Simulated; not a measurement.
# VF3K, PBE with spin-orbit coupling: a self-consistent calculation at fixed positions

Program: an electronic-structure code (development build), plane waves with its own PAW datasets. The cell is strained, with displaced atoms. It was generated, and needn't be a real material.

## Input

Lengths are in Å, energies in eV and positions fractional. Keys for the starting density, mixing and convergence are left out.

```yaml
crystal:
  lattice:
    - [4.161031, 0.0061, -0.003005]
    - [0.0061, 4.158999, 0.016884]
    - [-0.003005, 0.016884, 4.144297]
  atoms:
    - { symbol: V, position: [0.497251, 0.484766, 0.507564], spin: 2, spin_axis: [-0.86784, 0.14136, -0.47631] }
    - { symbol: F, position: [0.5086, 0.4917, 0.009877] }
    - { symbol: F, position: [0.004287, 0.493274, 0.510232] }
    - { symbol: F, position: [0.506986, 0.982711, 0.4831] }
    - { symbol: K, position: [0.000453, 0.997309, 0.003587] }
kpoints:
  mp_grid: { grid: [4, 4, 4], shift: [0.0, 0.0, 0.0] }
magnetization:
  noncollinear: true
  spin_orbit: true
scf:
  occupations: { method: cold, width: 0.066 }
hamiltonian:
  pseudopotentials: { kind: paw_fr }
  xc: pbe
basis:
  ecutwfc: 420
```

## Result

- Free energy: -6880.2003 eV per cell, -1376.0401 eV per atom (its zero depends on the PAW datasets)
- Energy extrapolated to zero smearing: -6880.2003 eV per cell
- Valence electrons: 43
- k-points at the start of the run: 64
- Spin: spinor wavefunctions
- Total spin moment of the cell: about (-2.6, 0.4, -1.4) μB

Electrons near each atom are the smooth valence density's integral over a sphere (radii in Å: V 1.40, F 0.96, K 1.40). The spheres may overlap, only waves up to 11 Å⁻¹ are summed, and the values aren't ionic charges. The spin moments are the program's own, under a smooth weight round each atom that overlaps its neighbours', so an atom can show some of a neighbour's spin and they needn't add up to the total.

| Atom | Electrons | Spin moment (x, y, z), μB |
|---|---|---|
| V 1 | 12.32 | -2.09, 0.34, -1.15 |
| F 2 | 6.73 | -0.20, 0.03, -0.11 |
| F 3 | 6.73 | -0.19, 0.03, -0.10 |
| F 4 | 6.73 | -0.19, 0.03, -0.10 |
| K 5 | 7.83 | -0.01, 0.00, 0.00 |

Long-wave Fourier components of the smooth valence density, as its integral over the cell times exp(-iG·r), in electrons:

| h k l | d, Å | Re | Im |
|---|---|---|---|
| 1 0 0 | 4.161 | -9.86 | 0.25 |
| 0 1 0 | 4.159 | -9.84 | -0.76 |
| 0 0 1 | 4.144 | -9.81 | -0.32 |
| 0 1 1 | 2.948 | 7.91 | -0.86 |
| 1 1 0 | 2.946 | 7.75 | 0.56 |
| 1 0 -1 | 2.938 | 7.69 | -0.43 |
| 1 -1 0 | 2.937 | 7.79 | -0.12 |
| 1 0 1 | 2.934 | 7.81 | 1.10 |
| 0 1 -1 | 2.924 | 7.65 | 1.32 |
| 1 1 1 | 2.406 | 11.1 | -0.23 |
| 1 -1 -1 | 2.404 | 11.0 | -1.23 |
| 1 1 -1 | 2.396 | 11.2 | -0.53 |
| 1 -1 1 | 2.389 | 11.0 | -0.92 |
| 2 0 0 | 2.080 | 21.7 | -0.85 |

This state isn't known to be the ground state.
